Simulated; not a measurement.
# Ba6Ge2O2, r2SCAN: a self-consistent calculation at fixed positions

Program: an electronic-structure code (development build), plane waves with its own PAW datasets. The cell is a slab in vacuum. It was generated, and needn't be a real material.

## Input

Lengths are in Å, energies in eV and positions fractional. Keys for the starting density, mixing and convergence are left out.

```yaml
crystal:
  lattice:
    - [5.524822, 0.0, 0.0]
    - [-0.103174, -5.444776, 0.0]
    - [0.0, 0.0, 20.897982]
  atoms:
    - { symbol: Ba, position: [0.053204, 0.959274, 0.185613] }
    - { symbol: Ba, position: [0.058459, 0.056501, 0.446387] }
    - { symbol: Ba, position: [0.013104, 0.502498, 0.049506] }
    - { symbol: Ba, position: [0.017853, 0.479559, 0.296643] }
    - { symbol: Ba, position: [0.454256, 0.968292, 0.06679] }
    - { symbol: Ba, position: [0.513472, 0.89504, 0.309971] }
    - { symbol: Ge, position: [0.571945, 0.458098, 0.188908] }
    - { symbol: Ge, position: [0.534181, 0.50118, 0.44302] }
    - { symbol: O, position: [0.020895, 0.978632, 0.079343] }
    - { symbol: O, position: [0.003433, 0.959524, 0.302003] }
kpoints:
  mp_grid: { grid: [3, 4, 1], shift: [0.0, 0.5, 0.0] }
magnetization:
  spin_polarized: false
scf:
  occupations: { method: fermi_dirac }
  lower_state_search: "off"
hamiltonian:
  pseudopotentials: { kind: paw }
  xc: r2scan
basis:
  ecutwfc: 500
```

## Result

- Free energy: -45535.2252 eV per cell, -4553.5225 eV per atom (its zero depends on the PAW datasets)
- Energy extrapolated to zero smearing: -45535.0953 eV per cell
- Valence electrons: 100
- k-points at the start of the run: 6
- Spin: not polarised

Electrons near each atom are the smooth valence density's integral over a sphere (radii in Å: Ba 1.40, Ge 1.40, O 0.95). The spheres may overlap, only waves up to 11 Å⁻¹ are summed, and the values aren't ionic charges.

| Atom | Electrons |
|---|---|
| Ba 1 | 7.56 |
| Ba 2 | 7.29 |
| Ba 3 | 7.35 |
| Ba 4 | 7.40 |
| Ba 5 | 7.42 |
| Ba 6 | 7.37 |
| Ge 7 | 12.72 |
| Ge 8 | 12.59 |
| O 9 | 5.70 |
| O 10 | 5.65 |

Long-wave Fourier components of the smooth valence density, as its integral over the cell times exp(-iG·r), in electrons:

| h k l | d, Å | Re | Im |
|---|---|---|---|
| 0 0 1 | 20.898 | 1.87 | -63.7 |
| 0 0 2 | 10.449 | -1.08 | -3.65 |
| 0 0 3 | 6.966 | -4.37 | -18.1 |
| 1 0 0 | 5.524 | 0.56 | -0.06 |
| 0 1 0 | 5.445 | -2.20 | 3.18 |
| 1 0 1 | 5.340 | 9.47 | -2.93 |
| 1 0 -1 | 5.340 | 6.41 | -1.01 |
| 0 1 1 | 5.269 | 9.74 | 2.10 |
| 0 1 -1 | 5.269 | 3.53 | 1.39 |
| 0 0 4 | 5.224 | 6.61 | 1.51 |
| 1 0 2 | 4.883 | -2.16 | -5.96 |
| 1 0 -2 | 4.883 | -1.64 | -1.76 |
| 0 1 2 | 4.829 | -2.40 | -5.24 |
| 0 1 -2 | 4.829 | -0.06 | 0.51 |

This state isn't known to be the ground state.
